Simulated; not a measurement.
# P12Rh4, LDA: a self-consistent calculation at fixed positions

Program: an electronic-structure code (development build), plane waves with its own PAW datasets. The cell is a known structure type with other elements put in, at an estimated volume. It was generated, and needn't be a real material.

## Input

Lengths are in Å, energies in eV and positions fractional. Keys for the starting density, mixing and convergence are left out.

```yaml
crystal:
  lattice:
    - [2.51599444, -1.79994969, -4.55043081]
    - [0.0, 6.18708104, -9.10086162]
    - [3.50080879, 1.79994969, 4.55043081]
  atoms:
    - { symbol: P, position: [0.917, 0.2915, 0.75] }
    - { symbol: P, position: [0.917, 0.7915, 0.75] }
    - { symbol: P, position: [0.25, 0.4585, 0.75] }
    - { symbol: P, position: [0.25, 0.9585, 0.75] }
    - { symbol: P, position: [0.583, 0.125, 0.75] }
    - { symbol: P, position: [0.583, 0.625, 0.75] }
    - { symbol: P, position: [0.083, 0.2085, 0.25] }
    - { symbol: P, position: [0.083, 0.7085, 0.25] }
    - { symbol: P, position: [0.75, 0.0415, 0.25] }
    - { symbol: P, position: [0.75, 0.5415, 0.25] }
    - { symbol: P, position: [0.417, 0.375, 0.25] }
    - { symbol: P, position: [0.417, 0.875, 0.25] }
    - { symbol: Rh, position: [0.0, 0.0, 0.0] }
    - { symbol: Rh, position: [0.0, 0.5, 0.0] }
    - { symbol: Rh, position: [0.5, 0.25, 0.5] }
    - { symbol: Rh, position: [0.5, 0.75, 0.5] }
kpoints:
  mp_grid: { grid: [4, 2, 4], shift: [0.0, 0.0, 0.0] }
magnetization:
  spin_polarized: true
  magnetic_field: -144.47
scf:
  occupations: { method: fermi_dirac }
hamiltonian:
  pseudopotentials: { kind: paw }
  xc: lda
basis:
  ecutwfc: 420
```

## Result

- Free energy: -33821.8627 eV per cell, -2113.8664 eV per atom (its zero depends on the PAW datasets)
- Energy extrapolated to zero smearing: -33821.7065 eV per cell
- Valence electrons: 128
- k-points at the start of the run: 20 (the crystal's symmetry wasn't imposed)
- Spin: collinear, with every site's spin moment under 0.01 μB

Electrons near each atom are the smooth valence density's integral over a sphere (radii in Å: P 1.39, Rh 1.40). The spheres may overlap, only waves up to 11 Å⁻¹ are summed, and the values aren't ionic charges.

| Atom | Electrons |
|---|---|
| P 1 | 4.58 |
| P 2 | 4.58 |
| P 3 | 4.58 |
| P 4 | 4.58 |
| P 5 | 4.58 |
| P 6 | 4.58 |
| P 7 | 4.58 |
| P 8 | 4.58 |
| P 9 | 4.58 |
| P 10 | 4.58 |
| P 11 | 4.58 |
| P 12 | 4.58 |
| Rh 13 | 17.29 |
| Rh 14 | 17.29 |
| Rh 15 | 17.29 |
| Rh 16 | 17.29 |

Long-wave Fourier components of the smooth valence density, as the integral over the cell of the density times exp(-iG·r), in electrons:

| h k l | d, Å | Re | Im |
|---|---|---|---|
| 1 0 -1 | 4.047 | 51.8 | 0.00 |
| 0 2 -1 | 4.047 | 51.8 | 0.00 |
| 1 2 0 | 4.047 | 51.8 | 0.00 |
| 1 0 1 | 2.986 | 42.7 | 0.00 |
| 0 2 1 | 2.986 | 42.7 | 0.00 |
| 1 2 -2 | 2.986 | 42.7 | 0.00 |
| 1 -2 0 | 2.751 | 31.5 | 0.00 |
| 2 2 -1 | 2.751 | 31.5 | 0.00 |
| 1 4 -1 | 2.751 | 31.5 | 0.00 |
| 0 0 2 | 2.555 | 23.6 | 0.00 |
| 1 -2 -1 | 2.422 | -9.37 | 0.00 |
| 1 -2 1 | 2.422 | 9.37 | 0.00 |
| 2 2 -2 | 2.422 | 9.37 | 0.00 |
| 2 2 0 | 2.422 | -9.37 | 0.00 |

This state isn't known to be the ground state.
